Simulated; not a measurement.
# Ba2H, HSE06: a self-consistent calculation at fixed positions

Program: an electronic-structure code (development build), plane waves with its own PAW datasets. The cell is a known structure type with other elements put in, at an estimated volume. It was generated, and needn't be a real material.

## Input

Lengths are in Å, energies in eV and positions fractional. Keys for the starting density, mixing and convergence are left out.

```yaml
crystal:
  lattice:
    - [1.997228, 3.459294, 0.0]
    - [-1.997228, 3.459294, 0.0]
    - [0.0, -2.306196, 7.410911]
  atoms:
    - { symbol: Ba, position: [0.26647, 0.26647, 0.79941] }
    - { symbol: Ba, position: [0.73353, 0.73353, 0.20059] }
    - { symbol: H, position: [0.0, 0.0, 0.0] }
kpoints:
  mp_grid: { grid: [3, 3, 2], shift: [0, 0, 0] }
magnetization:
  spin_polarized: false
scf:
  occupations: { method: fermi_dirac }
hamiltonian:
  pseudopotentials: { kind: paw }
  xc: hse06
basis:
  ecutwfc: 420
```

## Result

The hybrid ran on the mesh above. Its free energy and density were then corrected to a 5×5×3 mesh, by adding the change that a PBE run showed between the two meshes.

- Free energy: -11924.6915 eV per cell, -3974.8972 eV per atom (its zero depends on the PAW datasets)
- Valence electrons: 21
- k-points at the start of the run: 8
- Spin: not polarised

Electrons near each atom are the smooth valence density's integral over a sphere (radii in Å: Ba 1.40, H 0.66). The spheres may overlap, only waves up to 11 Å⁻¹ are summed, and the values aren't ionic charges.

| Atom | Electrons |
|---|---|
| Ba 1 | 7.40 |
| Ba 2 | 7.40 |
| H 3 | 0.63 |

Long-wave Fourier components of the smooth valence density, as its integral over the cell times exp(-iG·r), in electrons:

| h k l | d, Å | Re | Im |
|---|---|---|---|
| 0 0 1 | 7.411 | 5.92 | 0.00 |
| 0 0 2 | 3.705 | -6.64 | 0.00 |
| 1 1 -1 | 3.418 | -0.04 | 0.00 |
| 0 1 0 | 3.418 | -0.04 | 0.00 |
| 1 0 0 | 3.418 | -0.04 | 0.00 |
| 1 1 0 | 3.303 | -6.98 | 0.00 |
| 0 1 -1 | 3.303 | -6.98 | 0.00 |
| 1 0 -1 | 3.303 | -6.98 | 0.00 |
| 0 1 1 | 2.937 | 6.70 | 0.00 |
| 1 0 1 | 2.937 | 6.70 | 0.00 |
| 1 1 -2 | 2.937 | 6.66 | 0.00 |
| 1 1 1 | 2.730 | -2.05 | 0.00 |
| 0 1 -2 | 2.730 | -2.05 | 0.00 |
| 1 0 -2 | 2.730 | -2.05 | 0.00 |

This state isn't known to be the ground state.
